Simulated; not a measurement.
# Mn2V2O8, a composed functional: a self-consistent calculation at fixed positions

Program: an electronic-structure code (development build), plane waves with its own PAW datasets. The cell is a known structure type with other elements put in, at an estimated volume. It was generated, and needn't be a real material.

## Input

Lengths are in Å, energies in eV and positions fractional. Keys for the starting density, mixing and convergence are left out.

```yaml
crystal:
  lattice:
    - [4.79104187, 0.0, 0.0]
    - [0.0, 5.71383811, 0.0]
    - [-0.09855886, 0.0, 4.95273739]
  atoms:
    - { symbol: Mn, position: [0.5, 0.6856, 0.25] }
    - { symbol: Mn, position: [0.5, 0.3144, 0.75] }
    - { symbol: V, position: [0.0, 0.18, 0.25] }
    - { symbol: V, position: [0.0, 0.82, 0.75] }
    - { symbol: O, position: [0.211, 0.102, 0.943] }
    - { symbol: O, position: [0.789, 0.102, 0.557] }
    - { symbol: O, position: [0.789, 0.898, 0.057] }
    - { symbol: O, position: [0.211, 0.898, 0.443] }
    - { symbol: O, position: [0.25, 0.374, 0.393] }
    - { symbol: O, position: [0.75, 0.374, 0.107] }
    - { symbol: O, position: [0.75, 0.626, 0.607] }
    - { symbol: O, position: [0.25, 0.626, 0.893] }
kpoints:
  mp_grid: { grid: [4, 3, 4], shift: [0.0, 0.0, 0.5] }
magnetization:
  spin_polarized: false
scf:
  occupations: { method: fermi_dirac }
  lower_state_search: "off"
hamiltonian:
  pseudopotentials: { kind: paw }
  xc: { exchange: { pbe: 0.19, slater: 0.81 }, correlation: pbe }
basis:
  ecutwfc: 420
```

## Result

- Free energy: -17769.7012 eV per cell, -1480.8084 eV per atom (its zero depends on the PAW datasets)
- Energy extrapolated to zero smearing: -17769.4192 eV per cell
- Valence electrons: 104
- k-points at the start of the run: 16
- Spin: not polarised

Electrons near each atom are the smooth valence density's integral over a sphere (radii in Å: Mn 1.40, V 1.40, O 0.95). The spheres may overlap, only waves up to 11 Å⁻¹ are summed, and the values aren't ionic charges.

| Atom | Electrons |
|---|---|
| Mn 1 | 14.18 |
| Mn 2 | 14.18 |
| V 3 | 13.71 |
| V 4 | 13.71 |
| O 5 | 5.55 |
| O 6 | 5.55 |
| O 7 | 5.55 |
| O 8 | 5.55 |
| O 9 | 5.55 |
| O 10 | 5.55 |
| O 11 | 5.55 |
| O 12 | 5.55 |

Long-wave Fourier components of the smooth valence density, as the integral over the cell of the density times exp(-iG·r), in electrons:

| h k l | d, Å | Re | Im |
|---|---|---|---|
| 0 1 0 | 5.714 | 1.30 | 0.00 |
| 1 0 0 | 4.790 | 0.97 | 0.00 |
| 0 1 1 | 3.743 | -0.45 | 0.00 |
| 0 1 -1 | 3.743 | 0.45 | 0.00 |
| 1 1 0 | 3.671 | 20.4 | 0.00 |
| 1 -1 0 | 3.671 | 20.4 | 0.00 |
| 1 1 -1 | 2.971 | 32.5 | 0.00 |
| 1 -1 -1 | 2.971 | -32.5 | 0.00 |
| 1 1 1 | 2.928 | -31.8 | 0.00 |
| 1 -1 1 | 2.928 | 31.8 | 0.00 |
| 0 2 0 | 2.857 | -19.2 | 0.00 |
| 0 0 2 | 2.476 | -17.2 | 0.00 |
| 0 2 1 | 2.475 | -9.37 | 0.00 |
| 0 2 -1 | 2.475 | 9.37 | 0.00 |

This state isn't known to be the ground state. Spin polarisation was switched off, and a magnetic state may lie much lower.
